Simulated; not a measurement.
# Au2Sr2Sb2, a composed functional: a self-consistent calculation at fixed positions

Program: an electronic-structure code (development build), plane waves with its own PAW datasets. The cell matches entry 1510286 of the Crystallography Open Database, at 1.044 times its volume per atom.

## Input

Lengths are in Å, energies in eV and positions fractional. Keys for the starting density, mixing and convergence are left out.

```yaml
crystal:
  lattice:
    - [2.369604, 4.104274, 0.0]
    - [-2.369604, 4.104274, 0.0]
    - [0.0, 0.0, 8.821094]
  atoms:
    - { symbol: Au, position: [0.0, 0.0, 0.0] }
    - { symbol: Au, position: [0.0, 0.0, 0.5] }
    - { symbol: Sr, position: [0.3333, 0.3334, 0.25] }
    - { symbol: Sr, position: [0.6666, 0.6667, 0.75] }
    - { symbol: Sb, position: [0.3333, 0.3334, 0.75] }
    - { symbol: Sb, position: [0.6666, 0.6667, 0.25] }
kpoints:
  mp_grid: { grid: [3, 3, 1], shift: [0, 0, 0] }
magnetization:
  spin_polarized: false
scf:
  occupations: { method: fermi_dirac }
hamiltonian:
  pseudopotentials: { kind: paw }
  xc:
    exchange: hjs_pbesol
    correlation: pbesol
    exx: { coeff: 0.179, omega: 0.288 }
basis:
  ecutwfc: 420
```

## Result

The hybrid ran on the mesh above. Its free energy and density were then corrected to a 5×5×2 mesh, by adding the change that a PBEsol run showed between the two meshes.

- Free energy: -45929.1531 eV per cell, -7654.8588 eV per atom (its zero depends on the PAW datasets)
- Valence electrons: 88
- k-points at the start of the run: 4
- Spin: not polarised

Electrons near each atom are the smooth valence density's integral over a sphere (radii in Å: Au 1.40, Sr 1.40, Sb 1.40). The spheres may overlap, only waves up to 11 Å⁻¹ are summed, and the values aren't ionic charges.

| Atom | Electrons |
|---|---|
| Au 1 | 17.66 |
| Au 2 | 17.66 |
| Sr 3 | 8.29 |
| Sr 4 | 8.29 |
| Sb 5 | 13.24 |
| Sb 6 | 13.24 |

Long-wave Fourier components of the smooth valence density, as its integral over the cell times exp(-iG·r), in electrons:

| h k l | d, Å | Re | Im |
|---|---|---|---|
| 0 0 2 | 4.410 | -6.19 | 0.00 |
| 0 1 0 | 4.104 | 11.9 | 0.01 |
| 1 0 0 | 4.104 | 11.9 | -0.01 |
| 1 1 0 | 4.104 | 11.9 | 0.00 |
| 0 1 1 | 3.721 | 8.09 | 0.00 |
| 0 1 -1 | 3.721 | -8.09 | 0.00 |
| 1 0 1 | 3.721 | 8.09 | 0.00 |
| 1 0 -1 | 3.721 | -8.09 | 0.00 |
| 1 1 1 | 3.721 | -8.09 | 0.00 |
| 1 1 -1 | 3.721 | 8.09 | 0.00 |
| 0 1 2 | 3.005 | 37.1 | 0.00 |
| 0 1 -2 | 3.005 | 37.1 | 0.00 |
| 1 0 2 | 3.005 | 37.1 | 0.00 |
| 1 0 -2 | 3.005 | 37.1 | 0.00 |

This state isn't known to be the ground state.
